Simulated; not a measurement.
# AgSi, r2SCAN: a self-consistent calculation at fixed positions

Program: an electronic-structure code (development build), plane waves with its own PAW datasets. The cell is a known structure type with other elements put in, at an estimated volume. It was generated, and needn't be a real material.

## Input

Lengths are in Å, energies in eV and positions fractional. Keys for the starting density, mixing and convergence are left out.

```yaml
crystal:
  lattice:
    - [3.357609, 0.0, 0.0]
    - [0.0, 3.357609, 0.0]
    - [0.0, 0.0, 3.357609]
  atoms:
    - { symbol: Ag, position: [0.5, 0.5, 0.5] }
    - { symbol: Si, position: [0.0, 0.0, 0.0] }
kpoints:
  mp_grid: { grid: [5, 5, 5], shift: [0.0, 0.0, 0.0] }
magnetization:
  spin_polarized: false
scf:
  occupations: { method: fermi_dirac }
  lower_state_search: "off"
hamiltonian:
  pseudopotentials: { kind: paw }
  xc: r2scan
basis:
  ecutwfc: 500
```

## Result

- Free energy: -8241.6442 eV per cell, -4120.8221 eV per atom (its zero depends on the PAW datasets)
- Energy extrapolated to zero smearing: -8241.6254 eV per cell
- Valence electrons: 23
- k-points at the start of the run: 10
- Spin: not polarised

Electrons near each atom are the smooth valence density's integral over a sphere (radii in Å: Ag 1.40, Si 1.40). The spheres may overlap, only waves up to 11 Å⁻¹ are summed, and the values aren't ionic charges.

| Atom | Electrons |
|---|---|
| Ag 1 | 18.01 |
| Si 2 | 2.89 |

Long-wave Fourier components of the smooth valence density, as its integral over the cell times exp(-iG·r), in electrons:

| h k l | d, Å | Re | Im |
|---|---|---|---|
| 0 0 1 | 3.358 | -12.3 | 0.00 |
| 0 1 0 | 3.358 | -12.3 | 0.00 |
| 1 0 0 | 3.358 | -12.3 | 0.00 |
| 0 1 1 | 2.374 | 10.6 | 0.00 |
| 0 1 -1 | 2.374 | 10.6 | 0.00 |
| 1 0 1 | 2.374 | 10.6 | 0.00 |
| 1 0 -1 | 2.374 | 10.6 | 0.00 |
| 1 1 0 | 2.374 | 10.6 | 0.00 |
| 1 -1 0 | 2.374 | 10.6 | 0.00 |
| 1 1 1 | 1.938 | -8.05 | 0.00 |
| 1 1 -1 | 1.938 | -8.05 | 0.00 |
| 1 -1 1 | 1.938 | -8.05 | 0.00 |
| 1 -1 -1 | 1.938 | -8.05 | 0.00 |
| 0 0 2 | 1.679 | 6.21 | 0.00 |

This state isn't known to be the ground state.
